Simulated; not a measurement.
# RuTiGa4Ag4, a composed functional: a self-consistent calculation at fixed positions

Program: an electronic-structure code (development build), plane waves with its own PAW datasets. The cell is a stack of two films. It was generated, and needn't be a real material.

## Input

Lengths are in Å, energies in eV and positions fractional. Keys for the starting density, mixing and convergence are left out.

```yaml
crystal:
  lattice:
    - [3.152846, 0.037399, 0.0671]
    - [-0.037399, -3.190452, -0.009142]
    - [0.358071, 0.048785, 17.108155]
  atoms:
    - { symbol: Ru, position: [0.832588, 0.133343, 0.043724] }
    - { symbol: Ti, position: [0.339796, 0.646674, 0.135008] }
    - { symbol: Ga, position: [0.238938, 0.689348, 0.35312] }
    - { symbol: Ga, position: [0.285818, 0.715614, 0.552864] }
    - { symbol: Ga, position: [0.244761, 0.667732, 0.74849] }
    - { symbol: Ga, position: [0.284912, 0.682005, 0.946685] }
    - { symbol: Ag, position: [0.776525, 0.158957, 0.254936] }
    - { symbol: Ag, position: [0.784734, 0.187468, 0.454705] }
    - { symbol: Ag, position: [0.796193, 0.174018, 0.649219] }
    - { symbol: Ag, position: [0.759785, 0.206745, 0.847925] }
kpoints:
  mp_grid: { grid: [6, 6, 1], shift: [0.0, 0.5, 0.0] }
magnetization:
  spin_polarized: false
scf:
  occupations: { method: fermi_dirac }
  lower_state_search: "off"
hamiltonian:
  pseudopotentials: { kind: paw }
  xc: { exchange: { rpw86: 0.17, slater: 0.83 }, correlation: lda }
basis:
  ecutwfc: 420
```

## Result

- Free energy: -53174.0464 eV per cell, -5317.4046 eV per atom (its zero depends on the PAW datasets)
- Energy extrapolated to zero smearing: -53173.9617 eV per cell
- Valence electrons: 156
- k-points at the start of the run: 18
- Spin: not polarised

Electrons near each atom are the smooth valence density's integral over a sphere (radii in Å: Ru 1.40, Ti 1.40, Ga 1.40, Ag 1.40). The spheres may overlap, only waves up to 11 Å⁻¹ are summed, and the values aren't ionic charges.

| Atom | Electrons |
|---|---|
| Ru 1 | 15.06 |
| Ti 2 | 10.78 |
| Ga 3 | 11.97 |
| Ga 4 | 12.01 |
| Ga 5 | 11.98 |
| Ga 6 | 12.04 |
| Ag 7 | 18.09 |
| Ag 8 | 18.13 |
| Ag 9 | 18.13 |
| Ag 10 | 18.14 |

Long-wave Fourier components of the smooth valence density, as its integral over the cell times exp(-iG·r), in electrons:

| h k l | d, Å | Re | Im |
|---|---|---|---|
| 0 0 1 | 17.096 | -3.76 | 4.29 |
| 0 0 2 | 8.548 | 0.88 | 3.35 |
| 0 0 3 | 5.699 | 2.18 | 1.83 |
| 0 0 4 | 4.274 | 0.46 | -2.77 |
| 0 0 5 | 3.419 | -4.18 | -19.5 |
| 0 1 0 | 3.190 | 10.0 | -14.6 |
| 1 0 0 | 3.150 | 7.39 | 16.8 |
| 0 1 -1 | 3.139 | -3.38 | 5.34 |
| 0 1 1 | 3.133 | -1.93 | -0.62 |
| 1 0 1 | 3.122 | -1.47 | -1.75 |
| 1 0 -1 | 3.075 | -3.91 | -3.31 |
| 1 0 2 | 2.997 | -1.00 | -3.52 |
| 0 1 -2 | 2.993 | -0.67 | 7.33 |
| 0 1 2 | 2.984 | 3.38 | 1.97 |

This state isn't known to be the ground state.
